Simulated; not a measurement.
# Gd2Br2O2, PBE: a self-consistent calculation at fixed positions

Program: an electronic-structure code (development build), plane waves with its own PAW datasets. The cell is a known structure type with other elements put in, at an estimated volume. It was generated, and needn't be a real material.

## Input

Lengths are in Å, energies in eV and positions fractional. Keys for the starting density, mixing and convergence are left out.

```yaml
crystal:
  lattice:
    - [3.88177268, 0.0, 0.0]
    - [0.0, 3.88177268, 0.0]
    - [0.0, 0.0, 8.61401805]
  atoms:
    - { symbol: Gd, position: [0.75, 0.75, 0.36724] }
    - { symbol: Gd, position: [0.25, 0.25, 0.63276] }
    - { symbol: Br, position: [0.25, 0.25, 0.1718] }
    - { symbol: Br, position: [0.75, 0.75, 0.8282] }
    - { symbol: O, position: [0.75, 0.25, 0.5] }
    - { symbol: O, position: [0.25, 0.75, 0.5] }
kpoints:
  mp_grid: { grid: [5, 5, 2], shift: [0.0, 0.0, 0.5] }
magnetization:
  spin_polarized: false
scf:
  occupations: { method: fermi_dirac }
  lower_state_search: "off"
hamiltonian:
  pseudopotentials: { kind: paw }
  xc: pbe
basis:
  ecutwfc: 420
```

## Result

- Free energy: -25362.8751 eV per cell, -4227.1459 eV per atom (its zero depends on the PAW datasets)
- Energy extrapolated to zero smearing: -25362.1139 eV per cell
- Valence electrons: 62
- k-points at the start of the run: 6
- Spin: not polarised

Electrons near each atom are the smooth valence density's integral over a sphere (radii in Å: Gd 1.40, Br 1.40, O 0.95). The spheres may overlap, only waves up to 11 Å⁻¹ are summed, and the values aren't ionic charges.

| Atom | Electrons |
|---|---|
| Gd 1 | 15.93 |
| Gd 2 | 15.93 |
| Br 3 | 6.07 |
| Br 4 | 6.07 |
| O 5 | 5.72 |
| O 6 | 5.72 |

Long-wave Fourier components of the smooth valence density, as its integral over the cell times exp(-iG·r), in electrons:

| h k l | d, Å | Re | Im |
|---|---|---|---|
| 0 0 1 | 8.614 | -27.9 | 0.00 |
| 0 0 2 | 4.307 | 3.03 | 0.00 |
| 0 1 1 | 3.539 | 10.9 | 0.00 |
| 0 1 -1 | 3.539 | -10.9 | 0.00 |
| 1 0 1 | 3.539 | 10.9 | 0.00 |
| 1 0 -1 | 3.539 | -10.9 | 0.00 |
| 0 1 2 | 2.884 | -24.7 | 0.00 |
| 0 1 -2 | 2.884 | 24.7 | 0.00 |
| 1 0 2 | 2.884 | -24.7 | 0.00 |
| 1 0 -2 | 2.884 | 24.7 | 0.00 |
| 0 0 3 | 2.871 | 2.35 | 0.00 |
| 1 1 0 | 2.745 | -15.6 | 0.00 |
| 1 -1 0 | 2.745 | 15.6 | 0.00 |
| 1 1 1 | 2.615 | 2.29 | 0.00 |

This state isn't known to be the ground state.
